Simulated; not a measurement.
# Ca3GeO, a composed functional: a self-consistent calculation at fixed positions

Program: an electronic-structure code (development build), plane waves with its own PAW datasets. The cell matches entry 8104194 of the Crystallography Open Database, at 1.012 times its volume per atom.

## Input

Lengths are in Å, energies in eV and positions fractional. Keys for the starting density, mixing and convergence are left out.

```yaml
crystal:
  lattice:
    - [4.746861, 0.0, 0.0]
    - [0.0, 4.746861, 0.0]
    - [0.0, 0.0, 4.746861]
  atoms:
    - { symbol: Ca, position: [0.5, 0.0, 0.0] }
    - { symbol: Ca, position: [0.0, 0.5, 0.0] }
    - { symbol: Ca, position: [0.0, 0.0, 0.5] }
    - { symbol: Ge, position: [0.5, 0.5, 0.5] }
    - { symbol: O, position: [0.0, 0.0, 0.0] }
kpoints:
  mp_grid: { grid: [4, 4, 4], shift: [0.0, 0.0, 0.0] }
magnetization:
  spin_polarized: false
scf:
  occupations: { method: fermi_dirac }
  lower_state_search: "off"
hamiltonian:
  pseudopotentials: { kind: paw }
  xc: { exchange: { rpbe: 0.5, rpw86: 0.5 }, correlation: pbe }
basis:
  ecutwfc: 420
```

## Result

- Free energy: -10375.3416 eV per cell, -2075.0683 eV per atom (its zero depends on the PAW datasets)
- Energy extrapolated to zero smearing: -10375.3352 eV per cell
- Valence electrons: 50
- k-points at the start of the run: 10
- Spin: not polarised

Electrons near each atom are the smooth valence density's integral over a sphere (radii in Å: Ca 1.40, Ge 1.40, O 0.95). The spheres may overlap, only waves up to 11 Å⁻¹ are summed, and the values aren't ionic charges.

| Atom | Electrons |
|---|---|
| Ca 1 | 8.53 |
| Ca 2 | 8.53 |
| Ca 3 | 8.53 |
| Ge 4 | 12.90 |
| O 5 | 5.67 |

Long-wave Fourier components of the smooth valence density, as its integral over the cell times exp(-iG·r), in electrons:

| h k l | d, Å | Re | Im |
|---|---|---|---|
| 0 0 1 | 4.747 | 0.94 | 0.00 |
| 0 1 0 | 4.747 | 0.94 | 0.00 |
| 1 0 0 | 4.747 | 0.94 | 0.00 |
| 0 1 1 | 3.357 | 9.08 | 0.00 |
| 0 1 -1 | 3.357 | 9.08 | 0.00 |
| 1 0 1 | 3.357 | 9.08 | 0.00 |
| 1 0 -1 | 3.357 | 9.08 | 0.00 |
| 1 1 0 | 3.357 | 9.08 | 0.00 |
| 1 -1 0 | 3.357 | 9.08 | 0.00 |
| 1 1 1 | 2.741 | -20.4 | 0.00 |
| 1 1 -1 | 2.741 | -20.4 | 0.00 |
| 1 -1 1 | 2.741 | -20.4 | 0.00 |
| 1 -1 -1 | 2.741 | -20.4 | 0.00 |
| 0 0 2 | 2.373 | 25.5 | 0.00 |

This state isn't known to be the ground state.
